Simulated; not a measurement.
# TbPd3, PBE with spin-orbit coupling: a self-consistent calculation at fixed positions

Program: an electronic-structure code (development build), plane waves with its own PAW datasets. The cell is a known structure type with other elements put in, then strained and with its atoms displaced. It was generated, and needn't be a real material.

## Input

Lengths are in Å, energies in eV and positions fractional. Keys for the starting density, mixing and convergence are left out.

```yaml
crystal:
  lattice:
    - [4.125531, -3.8e-05, 0.003597]
    - [-3.8e-05, 4.126996, -0.000435]
    - [0.003597, -0.000435, 4.124023]
  atoms:
    - { symbol: Tb, position: [0.976608, 0.997129, 0.012172], spin: 6, spin_axis: [1.0, -1.0e-05, 0.00087] }
    - { symbol: Pd, position: [0.047622, 0.501896, 0.494787], spin: 1, spin_axis: [1.0, -1.0e-05, 0.00087] }
    - { symbol: Pd, position: [0.49345, 0.026044, 0.499337], spin: 1, spin_axis: [1.0, -1.0e-05, 0.00087] }
    - { symbol: Pd, position: [0.47214, 0.485024, 0.0028], spin: 1, spin_axis: [1.0, -1.0e-05, 0.00087] }
kpoints:
  mp_grid: { grid: [4, 4, 5], shift: [0.5, 0.0, 0.5] }
magnetization:
  noncollinear: true
  spin_orbit: true
scf:
  occupations: { method: fermi_dirac }
hamiltonian:
  pseudopotentials: { kind: paw_fr }
  xc: pbe
basis:
  ecutwfc: 420
```

## Result

- Free energy: -30882.6724 eV per cell, -7720.6681 eV per atom (its zero depends on the PAW datasets)
- Energy extrapolated to zero smearing: -30882.5637 eV per cell
- Valence electrons: 73
- k-points at the start of the run: 80
- Spin: spinor wavefunctions
- Total spin moment of the cell: about (6.1, -0.2, 0.0) μB

Electrons near each atom are the smooth valence density's integral over a sphere (radii in Å: Tb 1.40, Pd 1.40). The spheres may overlap, only waves up to 11 Å⁻¹ are summed, and the values aren't ionic charges. The spin moments are the program's own, under a smooth weight round each atom that overlaps its neighbours', so an atom can show some of a neighbour's spin and they needn't add up to the total.

| Atom | Electrons | Spin moment (x, y, z), μB |
|---|---|---|
| Tb 1 | 16.87 | 5.70, -0.16, -0.03 |
| Pd 2 | 17.35 | 0.04, 0.00, 0.00 |
| Pd 3 | 17.33 | 0.04, 0.00, 0.00 |
| Pd 4 | 17.35 | 0.04, 0.00, 0.00 |

Long-wave Fourier components of the smooth valence density, as its integral over the cell times exp(-iG·r), in electrons:

| h k l | d, Å | Re | Im |
|---|---|---|---|
| 0 1 0 | 4.127 | -0.23 | -3.22 |
| 1 0 0 | 4.125 | -0.65 | -5.16 |
| 0 0 1 | 4.124 | -0.14 | -1.86 |
| 1 0 1 | 2.919 | 0.35 | 2.49 |
| 1 -1 0 | 2.918 | 0.42 | 3.27 |
| 1 1 0 | 2.918 | -0.08 | 9.75 |
| 0 1 -1 | 2.917 | 0.02 | 1.17 |
| 0 1 1 | 2.917 | 0.00 | 0.50 |
| 1 0 -1 | 2.914 | 0.40 | 4.42 |
| 1 -1 1 | 2.383 | 36.7 | 0.67 |
| 1 1 1 | 2.383 | 36.5 | -0.50 |
| 1 1 -1 | 2.381 | 35.9 | 0.55 |
| 1 -1 -1 | 2.380 | 36.3 | 1.74 |
| 0 2 0 | 2.063 | 30.6 | -0.95 |

This state isn't known to be the ground state. An open f shell has many self-consistent states, and a run often ends in a higher one.
